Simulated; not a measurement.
# S4WSr, LC-ωPBE: a self-consistent calculation at fixed positions

Program: an electronic-structure code (development build), plane waves with its own PAW datasets. The cell is a crystal's, with a point defect. It was generated, and needn't be a real material.

## Input

Lengths are in Å, energies in eV and positions fractional. Keys for the starting density, mixing and convergence are left out.

```yaml
crystal:
  lattice:
    - [-2.973182, 2.948842, 3.661498]
    - [2.984444, -2.954013, 3.674649]
    - [2.923749, 2.904579, -3.665636]
  atoms:
    - { symbol: S, position: [0.6044, 0.112978, 0.748529] }
    - { symbol: S, position: [0.123963, 0.377877, 0.492383] }
    - { symbol: S, position: [0.396642, 0.892309, 0.286285] }
    - { symbol: S, position: [0.869349, 0.618928, 0.482202] }
    - { symbol: W, position: [0.236749, 0.263067, 0.981271], spin: 1.0 }
    - { symbol: Sr, position: [0.752481, 0.752929, 0.999087] }
kpoints:
  mp_grid: { grid: [4, 4, 5], shift: [0, 0, 0] }
magnetization:
  spin_polarized: true
scf:
  occupations: { method: fermi_dirac, width: 0.0758 }
hamiltonian:
  pseudopotentials: { kind: paw }
  xc: lc_wpbe
basis:
  ecutwfc: 420
```

## Result

- Free energy: -17533.7605 eV per cell, -2922.2934 eV per atom (its zero depends on the PAW datasets)
- Energy extrapolated to zero smearing: -17533.7605 eV per cell
- Valence electrons: 48
- k-points at the start of the run: 42
- Spin: collinear
- Total spin moment of the cell: about 4.0 μB

Electrons near each atom are the smooth valence density's integral over a sphere (radii in Å: S 1.32, W 1.40, Sr 1.40). The spheres may overlap, only waves up to 11 Å⁻¹ are summed, and the values aren't ionic charges. The spin moments are the program's own, from other spheres that don't overlap.

| Atom | Electrons | Spin moment, μB |
|---|---|---|
| S 1 | 5.70 | 0.02 |
| S 2 | 5.47 | 0.02 |
| S 3 | 5.67 | 0.01 |
| S 4 | 5.46 | 0.01 |
| W 5 | 11.84 | 2.94 |
| Sr 6 | 8.06 | 0.01 |

Long-wave Fourier components of the smooth valence density, as its integral over the cell times exp(-iG·r), in electrons:

| h k l | d, Å | Re | Im |
|---|---|---|---|
| 0 1 0 | 4.608 | -0.35 | -3.62 |
| 1 0 -1 | 4.594 | -0.41 | -2.48 |
| 0 1 -1 | 4.578 | -2.06 | -4.23 |
| 1 0 0 | 4.572 | 0.12 | -3.26 |
| 1 -1 0 | 4.193 | 8.00 | 1.52 |
| 0 0 1 | 4.123 | 7.27 | 0.63 |
| 1 1 -1 | 3.668 | -0.82 | 1.54 |
| 1 -1 -1 | 2.954 | 12.3 | 0.36 |
| 1 -1 1 | 2.926 | 11.8 | 1.91 |
| 0 2 -1 | 2.765 | -15.0 | 1.74 |
| 2 0 -1 | 2.756 | -15.0 | -0.61 |
| 1 1 0 | 2.742 | -15.9 | 0.04 |
| 1 1 -2 | 2.739 | -14.6 | 2.26 |
| 1 -2 0 | 2.499 | -6.65 | 2.06 |

This state isn't known to be the ground state.
